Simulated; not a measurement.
# Ti4I4S4, BLYP +U: a self-consistent calculation at fixed positions

Program: an electronic-structure code (development build), plane waves with its own PAW datasets. The cell is a known structure type with other elements put in, then strained and with its atoms displaced. It was generated, and needn't be a real material.

## Input

Lengths are in Å, energies in eV and positions fractional. Keys for the starting density, mixing and convergence are left out.

```yaml
crystal:
  lattice:
    - [8.000836, -0.190519, 0.013664]
    - [-0.228578, 9.215055, 0.065621]
    - [0.006687, 0.026766, 3.808759]
  atoms:
    - { symbol: Ti, position: [0.12688, 0.118146, 0.236787] }
    - { symbol: Ti, position: [0.865155, 0.886592, 0.732209] }
    - { symbol: Ti, position: [0.630624, 0.373472, 0.23851] }
    - { symbol: Ti, position: [0.369087, 0.622833, 0.765935] }
    - { symbol: I, position: [0.476658, 0.817876, 0.25053] }
    - { symbol: I, position: [0.516141, 0.167639, 0.766952] }
    - { symbol: I, position: [0.971587, 0.682158, 0.280681] }
    - { symbol: I, position: [0.016352, 0.32042, 0.739799] }
    - { symbol: S, position: [0.82768, 0.051361, 0.234343] }
    - { symbol: S, position: [0.172091, 0.964351, 0.775298] }
    - { symbol: S, position: [0.325409, 0.457034, 0.254206] }
    - { symbol: S, position: [0.682037, 0.53958, 0.76561] }
kpoints:
  mp_grid: { grid: [3, 2, 5], shift: [0.5, 0.0, 0.5] }
magnetization:
  spin_polarized: false
scf:
  occupations: { method: gaussian, width: 0.1077 }
  lower_state_search: "off"
hamiltonian:
  pseudopotentials: { kind: paw }
  xc: blyp
  hubbard:
    projectors: all-electron-ortho-atomic
    sites: [{ species: Ti, l: d, u_eff: 1.87 }]
basis:
  ecutwfc: 420
```

## Result

- Free energy: -43773.2807 eV per cell, -3647.7734 eV per atom (its zero depends on the PAW datasets)
- Energy extrapolated to zero smearing: -43773.2568 eV per cell
- Valence electrons: 140
- k-points at the start of the run: 16
- Spin: not polarised

Electrons near each atom are the smooth valence density's integral over a sphere (radii in Å: Ti 1.40, I 1.40, S 1.32). The spheres may overlap, only waves up to 11 Å⁻¹ are summed, and the values aren't ionic charges.

| Atom | Electrons |
|---|---|
| Ti 1 | 10.84 |
| Ti 2 | 10.74 |
| Ti 3 | 10.72 |
| Ti 4 | 10.75 |
| I 5 | 15.22 |
| I 6 | 15.20 |
| I 7 | 15.20 |
| I 8 | 15.19 |
| S 9 | 5.46 |
| S 10 | 5.47 |
| S 11 | 5.41 |
| S 12 | 5.40 |

Eigenvalues of the Hubbard occupation matrices (for one spin):

- Ti 1 3d: 0.14 0.18 0.26 0.34 0.44
- Ti 2 3d: 0.12 0.17 0.25 0.31 0.51
- Ti 3 3d: 0.11 0.13 0.23 0.34 0.52
- Ti 4 3d: 0.10 0.22 0.23 0.33 0.47

Long-wave Fourier components of the smooth valence density, as its integral over the cell times exp(-iG·r), in electrons:

| h k l | d, Å | Re | Im |
|---|---|---|---|
| 0 1 0 | 9.206 | 1.86 | -0.32 |
| 1 0 0 | 7.994 | 0.30 | 0.94 |
| 1 -1 0 | 6.187 | 3.45 | 0.69 |
| 1 1 0 | 5.896 | 3.73 | -1.23 |
| 0 2 0 | 4.603 | -15.6 | -1.74 |
| 1 -2 0 | 4.076 | 13.3 | -1.16 |
| 2 0 0 | 3.997 | 36.7 | 3.14 |
| 1 2 0 | 3.908 | -13.0 | 0.80 |
| 0 0 1 | 3.808 | 0.62 | -0.11 |
| 2 -1 0 | 3.733 | 32.4 | -0.26 |
| 2 1 0 | 3.603 | -29.3 | -1.23 |
| 0 1 1 | 3.537 | 16.9 | -2.51 |
| 0 1 -1 | 3.502 | -14.5 | -3.97 |
| 1 0 1 | 3.443 | -4.54 | -1.15 |

This state isn't known to be the ground state.
